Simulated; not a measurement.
# Be2F11Ba2Cs, PBE: a self-consistent calculation at fixed positions

Program: an electronic-structure code (development build), plane waves with its own PAW datasets. The cell is a known structure type with other elements put in, then strained and with its atoms displaced. It was generated, and needn't be a real material.

## Input

Lengths are in Å, energies in eV and positions fractional. Keys for the starting density, mixing and convergence are left out.

```yaml
crystal:
  lattice:
    - [0.008171, 6.116276, -0.009704]
    - [6.12886, 0.008171, -0.011426]
    - [3.08276, 3.074322, -7.62948]
  atoms:
    - { symbol: Be, position: [0.629613, 0.62261, 0.744311] }
    - { symbol: Be, position: [0.370622, 0.373223, 0.251942] }
    - { symbol: F, position: [0.575412, 0.586254, 0.271618] }
    - { symbol: F, position: [0.583723, 0.14027, 0.268329] }
    - { symbol: F, position: [0.145025, 0.14704, 0.268609] }
    - { symbol: F, position: [0.161801, 0.591054, 0.256078] }
    - { symbol: F, position: [0.413787, 0.842948, 0.731752] }
    - { symbol: F, position: [0.413982, 0.416239, 0.726817] }
    - { symbol: F, position: [0.838796, 0.419457, 0.73059] }
    - { symbol: F, position: [0.858571, 0.852237, 0.739626] }
    - { symbol: F, position: [0.256696, 0.254166, 0.497228] }
    - { symbol: F, position: [0.757201, 0.755089, 0.486006] }
    - { symbol: F, position: [0.490149, 0.496244, 0.008764] }
    - { symbol: Ba, position: [0.738243, 0.255834, 0.500697] }
    - { symbol: Ba, position: [0.260284, 0.753852, 0.494882] }
    - { symbol: Cs, position: [0.997272, 0.999156, 0.002635] }
kpoints:
  mp_grid: { grid: [3, 3, 3], shift: [0.5, 0.0, 0.5] }
magnetization:
  spin_polarized: false
scf:
  occupations: { method: fermi_dirac }
  lower_state_search: "off"
hamiltonian:
  pseudopotentials: { kind: paw }
  xc: pbe
basis:
  ecutwfc: 420
```

## Result

- Free energy: -26662.1961 eV per cell, -1666.3873 eV per atom (its zero depends on the PAW datasets)
- Energy extrapolated to zero smearing: -26661.9098 eV per cell
- Valence electrons: 110
- k-points at the start of the run: 14
- Spin: not polarised

Electrons near each atom are the smooth valence density's integral over a sphere (radii in Å: Be 1.31, F 0.96, Ba 1.40, Cs 1.40). The spheres may overlap, only waves up to 11 Å⁻¹ are summed, and the values aren't ionic charges.

| Atom | Electrons |
|---|---|
| Be 1 | 2.15 |
| Be 2 | 2.37 |
| F 3 | 6.64 |
| F 4 | 6.63 |
| F 5 | 6.63 |
| F 6 | 6.62 |
| F 7 | 6.63 |
| F 8 | 6.64 |
| F 9 | 6.65 |
| F 10 | 6.61 |
| F 11 | 6.62 |
| F 12 | 6.61 |
| F 13 | 6.58 |
| Ba 14 | 7.30 |
| Ba 15 | 7.31 |
| Cs 16 | 6.68 |

Long-wave Fourier components of the smooth valence density, as its integral over the cell times exp(-iG·r), in electrons:

| h k l | d, Å | Re | Im |
|---|---|---|---|
| 0 0 1 | 7.619 | -21.4 | -1.46 |
| 0 1 1 | 5.694 | -7.86 | -0.21 |
| 1 0 1 | 5.682 | -7.59 | 0.28 |
| 0 1 0 | 5.679 | -8.89 | 0.77 |
| 1 0 0 | 5.670 | -10.5 | -0.90 |
| 1 1 1 | 4.335 | 16.1 | 1.06 |
| 1 -1 0 | 4.324 | 16.8 | 0.22 |
| 0 1 2 | 3.918 | 5.72 | 0.92 |
| 1 0 2 | 3.914 | 5.32 | 0.60 |
| 0 1 -1 | 3.904 | 6.79 | 0.86 |
| 1 0 -1 | 3.901 | 9.29 | -1.02 |
| 0 0 2 | 3.809 | -16.5 | 0.20 |
| 1 1 2 | 3.776 | 6.84 | -1.18 |
| 1 -1 -1 | 3.761 | 5.64 | 1.42 |

This state isn't known to be the ground state.
